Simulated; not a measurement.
# La4Al16Pt4, PBE: a self-consistent calculation at fixed positions

Program: an electronic-structure code (development build), plane waves with its own PAW datasets. The cell is disordered. It was generated, and needn't be a real material.

## Input

Lengths are in Å, energies in eV and positions fractional. Keys for the starting density, mixing and convergence are left out.

```yaml
crystal:
  lattice:
    - [7.243111, -0.533342, 0.413973]
    - [1.195088, 8.565162, 1.399791]
    - [-1.332075, 1.019335, 8.295082]
  atoms:
    - { symbol: La, position: [0.997716, 0.683893, 0.431434] }
    - { symbol: La, position: [0.218324, 0.875941, 0.07856] }
    - { symbol: La, position: [0.652632, 0.467459, 0.947312] }
    - { symbol: La, position: [0.117156, 0.264805, 0.141973] }
    - { symbol: Al, position: [0.363836, 0.524212, 0.170165] }
    - { symbol: Al, position: [0.824088, 0.057135, 0.050672] }
    - { symbol: Al, position: [0.963092, 0.063872, 0.765503] }
    - { symbol: Al, position: [0.266965, 0.669064, 0.744479] }
    - { symbol: Al, position: [0.015015, 0.483508, 0.790225] }
    - { symbol: Al, position: [0.051816, 0.319431, 0.584614] }
    - { symbol: Al, position: [0.273396, 0.044871, 0.607198] }
    - { symbol: Al, position: [0.715864, 0.468004, 0.595843] }
    - { symbol: Pt, position: [0.770105, 0.76048, 0.074776] }
    - { symbol: Pt, position: [0.793555, 0.395129, 0.327234] }
    - { symbol: Pt, position: [0.933234, 0.083446, 0.448736] }
    - { symbol: Pt, position: [0.64673, 0.958724, 0.308165] }
    - { symbol: Al, position: [0.357886, 0.402022, 0.690335] }
    - { symbol: Al, position: [0.580742, 0.664381, 0.324571] }
    - { symbol: Al, position: [0.470778, 0.32247, 0.445227] }
    - { symbol: Al, position: [0.479905, 0.149617, 0.028038] }
    - { symbol: Al, position: [0.494844, 0.847652, 0.831902] }
    - { symbol: Al, position: [0.498057, 0.784935, 0.554391] }
    - { symbol: Al, position: [0.819012, 0.784384, 0.710137] }
    - { symbol: Al, position: [0.643532, 0.199043, 0.77065] }
kpoints:
  mp_grid: { grid: [3, 2, 3], shift: [0.5, 0.5, 0.0] }
magnetization:
  spin_polarized: false
scf:
  occupations: { method: fermi_dirac }
  lower_state_search: "off"
hamiltonian:
  pseudopotentials: { kind: paw }
  xc: pbe
basis:
  ecutwfc: 420
```

## Result

- Free energy: -83694.8535 eV per cell, -3487.2856 eV per atom (its zero depends on the PAW datasets)
- Energy extrapolated to zero smearing: -83694.6188 eV per cell
- Valence electrons: 164
- k-points at the start of the run: 9
- Spin: not polarised

Electrons near each atom are the smooth valence density's integral over a sphere (radii in Å: La 1.40, Al 1.40, Pt 1.40). The spheres may overlap, only waves up to 11 Å⁻¹ are summed, and the values aren't ionic charges.

| Atom | Electrons |
|---|---|
| La 1 | 8.28 |
| La 2 | 8.27 |
| La 3 | 8.35 |
| La 4 | 8.25 |
| Al 5 | 2.09 |
| Al 6 | 2.26 |
| Al 7 | 2.18 |
| Al 8 | 2.22 |
| Al 9 | 2.27 |
| Al 10 | 2.31 |
| Al 11 | 1.98 |
| Al 12 | 2.40 |
| Pt 13 | 16.90 |
| Pt 14 | 16.98 |
| Pt 15 | 16.92 |
| Pt 16 | 16.93 |
| Al 17 | 2.26 |
| Al 18 | 2.35 |
| Al 19 | 2.08 |
| Al 20 | 2.14 |
| Al 21 | 2.24 |
| Al 22 | 2.24 |
| Al 23 | 1.96 |
| Al 24 | 2.31 |

Long-wave Fourier components of the smooth valence density, as its integral over the cell times exp(-iG·r), in electrons:

| h k l | d, Å | Re | Im |
|---|---|---|---|
| 0 1 0 | 8.429 | 9.07 | 4.34 |
| 0 0 1 | 8.115 | -5.20 | -40.9 |
| 1 0 0 | 7.191 | 15.9 | 44.6 |
| 0 1 1 | 6.810 | -6.52 | 5.49 |
| 1 1 0 | 5.778 | -2.29 | -11.1 |
| 1 0 -1 | 5.777 | -39.6 | 0.56 |
| 1 -1 0 | 5.207 | 7.95 | 6.73 |
| 0 1 -1 | 5.202 | -7.37 | 25.0 |
| 1 0 1 | 5.058 | 9.03 | -12.7 |
| 1 -1 -1 | 5.012 | 4.78 | -16.5 |
| 1 1 1 | 4.880 | -18.2 | 6.04 |
| 1 1 -1 | 4.551 | -11.0 | -14.4 |
| 0 2 1 | 4.222 | -2.74 | 10.6 |
| 0 2 0 | 4.215 | 4.24 | 14.5 |

This state isn't known to be the ground state.
